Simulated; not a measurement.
# Au3In3La3, a composed functional: a self-consistent calculation at fixed positions

Program: an electronic-structure code (development build), plane waves with its own PAW datasets. The cell is strained, with displaced atoms. It was generated, and needn't be a real material.

## Input

Lengths are in Å, energies in eV and positions fractional. Keys for the starting density, mixing and convergence are left out.

```yaml
crystal:
  lattice:
    - [7.890621, -0.001796, -0.000581]
    - [-3.946866, 6.828165, -0.001386]
    - [-0.000324, -0.001081, 4.400078]
  atoms:
    - { symbol: Au, position: [0.005432, 0.004757, 0.484124] }
    - { symbol: In, position: [0.245367, 0.003337, 0.003953] }
    - { symbol: In, position: [0.755174, 0.75933, 0.005889] }
    - { symbol: In, position: [0.000361, 0.243138, 0.997032] }
    - { symbol: Au, position: [0.331663, 0.664938, 0.001574] }
    - { symbol: Au, position: [0.668123, 0.330891, 0.007782] }
    - { symbol: La, position: [0.584453, 0.004111, 0.49593] }
    - { symbol: La, position: [0.417961, 0.414754, 0.494931] }
    - { symbol: La, position: [0.002503, 0.583487, 0.503208] }
kpoints:
  mp_grid: { grid: [3, 3, 4], shift: [0.0, 0.0, 0.0] }
magnetization:
  spin_polarized: false
scf:
  occupations: { method: fermi_dirac, width: 0.1294 }
  lower_state_search: "off"
hamiltonian:
  pseudopotentials: { kind: paw }
  xc: { exchange: { b88: 0.62, rpw86: 0.38 }, correlation: vwn5 }
basis:
  ecutwfc: 420
```

## Result

- Free energy: -76014.1292 eV per cell, -8446.0144 eV per atom (its zero depends on the PAW datasets)
- Energy extrapolated to zero smearing: -76013.9502 eV per cell
- Valence electrons: 129
- k-points at the start of the run: 19
- Spin: not polarised

Electrons near each atom are the smooth valence density's integral over a sphere (radii in Å: Au 1.40, In 1.40, La 1.40). The spheres may overlap, only waves up to 11 Å⁻¹ are summed, and the values aren't ionic charges.

| Atom | Electrons |
|---|---|
| Au 1 | 17.93 |
| In 2 | 11.54 |
| In 3 | 11.53 |
| In 4 | 11.54 |
| Au 5 | 17.92 |
| Au 6 | 17.93 |
| La 7 | 8.21 |
| La 8 | 8.21 |
| La 9 | 8.21 |

Long-wave Fourier components of the smooth valence density, as its integral over the cell times exp(-iG·r), in electrons:

| h k l | d, Å | Re | Im |
|---|---|---|---|
| 1 -1 0 | 6.833 | 5.69 | 0.24 |
| 1 0 0 | 6.831 | 6.09 | -0.65 |
| 0 1 0 | 6.827 | 6.38 | -1.30 |
| 0 0 1 | 4.400 | 25.1 | -3.06 |
| 2 -1 0 | 3.945 | 26.7 | 6.40 |
| 1 -2 0 | 3.943 | 27.8 | -7.28 |
| 1 1 0 | 3.942 | 26.9 | -7.09 |
| 1 0 -1 | 3.700 | -14.3 | 0.86 |
| 1 -1 1 | 3.700 | -14.7 | -0.82 |
| 0 1 -1 | 3.699 | -13.5 | 1.53 |
| 1 -1 -1 | 3.699 | -13.2 | 2.04 |
| 1 0 1 | 3.698 | -13.3 | 0.00 |
| 0 1 1 | 3.698 | -13.8 | -1.04 |
| 2 -2 0 | 3.417 | 2.14 | 0.38 |

This state isn't known to be the ground state.
